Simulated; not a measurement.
# La4Si4, r2SCAN with spin-orbit coupling: a self-consistent calculation at fixed positions

Program: an electronic-structure code (development build), plane waves with its own PAW datasets. The cell matches entry 2310388 of the Crystallography Open Database, at 1.002 times its volume per atom.

## Input

Lengths are in Å, energies in eV and positions fractional. Keys for the starting density, mixing and convergence are left out.

```yaml
crystal:
  lattice:
    - [8.386088, 0.0, 0.0]
    - [0.0, 3.992899, 0.0]
    - [0.0, 0.0, 6.024374]
  atoms:
    - { symbol: La, position: [0.1801, 0.25, 0.1136] }
    - { symbol: La, position: [0.3199, 0.75, 0.6136] }
    - { symbol: La, position: [0.6801, 0.25, 0.3864] }
    - { symbol: La, position: [0.8199, 0.75, 0.8864] }
    - { symbol: Si, position: [0.0303, 0.25, 0.6087] }
    - { symbol: Si, position: [0.4697, 0.75, 0.1087] }
    - { symbol: Si, position: [0.5303, 0.25, 0.8913] }
    - { symbol: Si, position: [0.9697, 0.75, 0.3913] }
kpoints:
  mp_grid: { grid: [2, 5, 3], shift: [0.0, 0.5, 0.0] }
magnetization:
  noncollinear: true
  spin_orbit: true
scf:
  occupations: { method: fermi_dirac }
hamiltonian:
  pseudopotentials: { kind: paw_fr }
  xc: r2scan
basis:
  ecutwfc: 500
```

## Result

- Free energy: -27564.5254 eV per cell, -3445.5657 eV per atom (its zero depends on the PAW datasets)
- Energy extrapolated to zero smearing: -27564.4129 eV per cell
- Valence electrons: 60
- k-points at the start of the run: 12
- Spin: spinor wavefunctions, with every site's spin moment under 0.01 μB

Electrons near each atom are the smooth valence density's integral over a sphere (radii in Å: La 1.40, Si 1.40). The spheres may overlap, only waves up to 11 Å⁻¹ are summed, and the values aren't ionic charges.

| Atom | Electrons |
|---|---|
| La 1 | 8.24 |
| La 2 | 8.24 |
| La 3 | 8.24 |
| La 4 | 8.24 |
| Si 5 | 3.44 |
| Si 6 | 3.44 |
| Si 7 | 3.44 |
| Si 8 | 3.44 |

Long-wave Fourier components of the smooth valence density, as its integral over the cell times exp(-iG·r), in electrons:

| h k l | d, Å | Re | Im |
|---|---|---|---|
| 1 0 1 | 4.893 | 1.46 | 0.00 |
| 1 0 -1 | 4.893 | 1.46 | 0.00 |
| 2 0 0 | 4.193 | -8.05 | 0.00 |
| 2 0 1 | 3.442 | -8.47 | 0.00 |
| 2 0 -1 | 3.442 | 8.47 | 0.00 |
| 0 1 1 | 3.328 | -8.42 | 0.00 |
| 0 1 -1 | 3.328 | 8.42 | 0.00 |
| 1 1 1 | 3.094 | -10.6 | 0.00 |
| 1 1 -1 | 3.094 | -10.6 | 0.00 |
| 1 -1 1 | 3.094 | 10.6 | 0.00 |
| 1 -1 -1 | 3.094 | 10.6 | 0.00 |
| 0 0 2 | 3.012 | 2.86 | 0.00 |
| 2 1 0 | 2.892 | -12.9 | 0.00 |
| 2 -1 0 | 2.892 | 12.9 | 0.00 |

A later search on this cell and these settings reached a state 5.6 meV per atom lower, so the state above isn't the ground state.
